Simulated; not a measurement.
# Ga4Cl4Te4, a composed functional: a self-consistent calculation at fixed positions

Program: an electronic-structure code (development build), plane waves with its own PAW datasets. The cell is strained, with displaced atoms. It was generated, and needn't be a real material.

## Input

Lengths are in Å, energies in eV and positions fractional. Keys for the starting density, mixing and convergence are left out.

```yaml
crystal:
  lattice:
    - [5.827354, -0.021814, 0.019746]
    - [-0.053925, 14.422117, -0.025085]
    - [0.013774, -0.007079, 4.062008]
  atoms:
    - { symbol: Ga, position: [0.010301, 0.320424, 0.988519] }
    - { symbol: Ga, position: [0.995165, 0.699868, 0.010846] }
    - { symbol: Ga, position: [0.498686, 0.174297, 0.440083] }
    - { symbol: Ga, position: [0.494404, 0.820117, 0.459146] }
    - { symbol: Cl, position: [0.268815, 0.44444, 0.992266] }
    - { symbol: Cl, position: [0.721729, 0.575443, 0.015359] }
    - { symbol: Cl, position: [0.792838, 0.065968, 0.479914] }
    - { symbol: Cl, position: [0.228383, 0.927637, 0.513172] }
    - { symbol: Te, position: [0.215841, 0.141413, 0.01293] }
    - { symbol: Te, position: [0.764526, 0.838478, 0.995427] }
    - { symbol: Te, position: [0.719239, 0.34842, 0.498431] }
    - { symbol: Te, position: [0.27946, 0.656092, 0.56737] }
kpoints:
  mp_grid: { grid: [3, 2, 5], shift: [0.0, 0.5, 0.5] }
magnetization:
  spin_polarized: false
scf:
  occupations: { method: fermi_dirac }
  lower_state_search: "off"
hamiltonian:
  pseudopotentials: { kind: paw }
  xc:
    exchange: { pbe: { weight: 1.0, kappa: 1.136, mu: 0.233 } }
    correlation: lyp
basis:
  ecutwfc: 420
```

## Result

- Free energy: -47497.7459 eV per cell, -3958.1455 eV per atom (its zero depends on the PAW datasets)
- Energy extrapolated to zero smearing: -47497.7458 eV per cell
- Valence electrons: 144
- k-points at the start of the run: 15
- Spin: not polarised

Electrons near each atom are the smooth valence density's integral over a sphere (radii in Å: Ga 1.40, Cl 1.28, Te 1.40). The spheres may overlap, only waves up to 11 Å⁻¹ are summed, and the values aren't ionic charges.

| Atom | Electrons |
|---|---|
| Ga 1 | 11.92 |
| Ga 2 | 12.13 |
| Ga 3 | 12.01 |
| Ga 4 | 12.18 |
| Cl 5 | 6.19 |
| Cl 6 | 6.19 |
| Cl 7 | 6.20 |
| Cl 8 | 6.24 |
| Te 9 | 14.12 |
| Te 10 | 14.29 |
| Te 11 | 14.07 |
| Te 12 | 14.12 |

Long-wave Fourier components of the smooth valence density, as its integral over the cell times exp(-iG·r), in electrons:

| h k l | d, Å | Re | Im |
|---|---|---|---|
| 0 1 0 | 14.422 | 2.06 | 3.21 |
| 0 2 0 | 7.211 | -34.5 | 0.00 |
| 1 0 0 | 5.827 | -0.35 | -0.81 |
| 1 -1 0 | 5.417 | -9.07 | 0.01 |
| 1 1 0 | 5.389 | -9.76 | -2.43 |
| 0 3 0 | 4.807 | -1.90 | -9.65 |
| 1 -2 0 | 4.549 | 27.7 | -3.17 |
| 1 2 0 | 4.516 | -30.4 | -1.89 |
| 0 0 1 | 4.062 | 2.04 | -2.78 |
| 0 1 -1 | 3.913 | -2.70 | 7.71 |
| 0 1 1 | 3.906 | -12.2 | -3.98 |
| 1 -3 0 | 3.722 | 31.5 | 4.56 |
| 1 3 0 | 3.695 | 30.5 | -3.40 |
| 0 4 0 | 3.605 | -38.5 | -3.85 |

This state isn't known to be the ground state.
